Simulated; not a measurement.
# Cu2Ho2As4, r2SCAN: a self-consistent calculation at fixed positions

Program: an electronic-structure code (development build), plane waves with its own PAW datasets. The cell is a known structure type with other elements put in, at an estimated volume. It was generated, and needn't be a real material.

## Input

Lengths are in Å, energies in eV and positions fractional. Keys for the starting density, mixing and convergence are left out.

```yaml
crystal:
  lattice:
    - [3.912722, 0.0, 0.0]
    - [0.0, 3.912722, 0.0]
    - [0.0, 0.0, 9.922345]
  atoms:
    - { symbol: Cu, position: [0.75, 0.25, 0.5] }
    - { symbol: Cu, position: [0.25, 0.75, 0.5] }
    - { symbol: Ho, position: [0.25, 0.25, 0.23624] }
    - { symbol: Ho, position: [0.75, 0.75, 0.76376] }
    - { symbol: As, position: [0.75, 0.25, 0.0] }
    - { symbol: As, position: [0.25, 0.75, 0.0] }
    - { symbol: As, position: [0.75, 0.75, 0.33484] }
    - { symbol: As, position: [0.25, 0.25, 0.66516] }
kpoints:
  mp_grid: { grid: [5, 5, 2], shift: [0.0, 0.0, 0.0] }
magnetization:
  spin_polarized: false
scf:
  occupations: { method: fermi_dirac, width: 0.0896 }
  lower_state_search: standard
hamiltonian:
  pseudopotentials: { kind: paw }
  xc: r2scan
basis:
  ecutwfc: 500
```

## Result

- Free energy: -55383.4665 eV per cell, -6922.9333 eV per atom (its zero depends on the PAW datasets)
- Energy extrapolated to zero smearing: -55383.1549 eV per cell
- Valence electrons: 140
- k-points at the start of the run: 26 (the crystal's symmetry wasn't imposed)
- Spin: not polarised

Electrons near each atom are the smooth valence density's integral over a sphere (radii in Å: Cu 1.40, Ho 1.40, As 1.40). The spheres may overlap, only waves up to 11 Å⁻¹ are summed, and the values aren't ionic charges.

| Atom | Electrons |
|---|---|
| Cu 1 | 18.60 |
| Cu 2 | 18.60 |
| Ho 3 | 18.90 |
| Ho 4 | 18.90 |
| As 5 | 14.02 |
| As 6 | 14.02 |
| As 7 | 14.32 |
| As 8 | 14.32 |

Long-wave Fourier components of the smooth valence density, as the integral over the cell of the density times exp(-iG·r), in electrons:

| h k l | d, Å | Re | Im |
|---|---|---|---|
| 0 0 1 | 9.922 | -19.4 | 0.00 |
| 0 0 2 | 4.961 | 13.0 | 0.00 |
| 0 1 1 | 3.640 | -10.8 | 0.00 |
| 0 1 -1 | 3.640 | 10.8 | 0.00 |
| 1 0 1 | 3.640 | -10.8 | 0.00 |
| 1 0 -1 | 3.640 | 10.8 | 0.00 |
| 0 0 3 | 3.307 | 4.84 | 0.00 |
| 0 1 2 | 3.072 | -22.7 | 0.00 |
| 0 1 -2 | 3.072 | 22.7 | 0.00 |
| 1 0 2 | 3.072 | -22.7 | 0.00 |
| 1 0 -2 | 3.072 | 22.7 | 0.00 |
| 1 1 0 | 2.767 | 2.61 | 0.00 |
| 1 -1 0 | 2.767 | -2.61 | 0.00 |
| 1 1 1 | 2.665 | -1.73 | 0.00 |

This state isn't known to be the ground state. Spin polarisation was switched off, and a magnetic state may lie much lower.
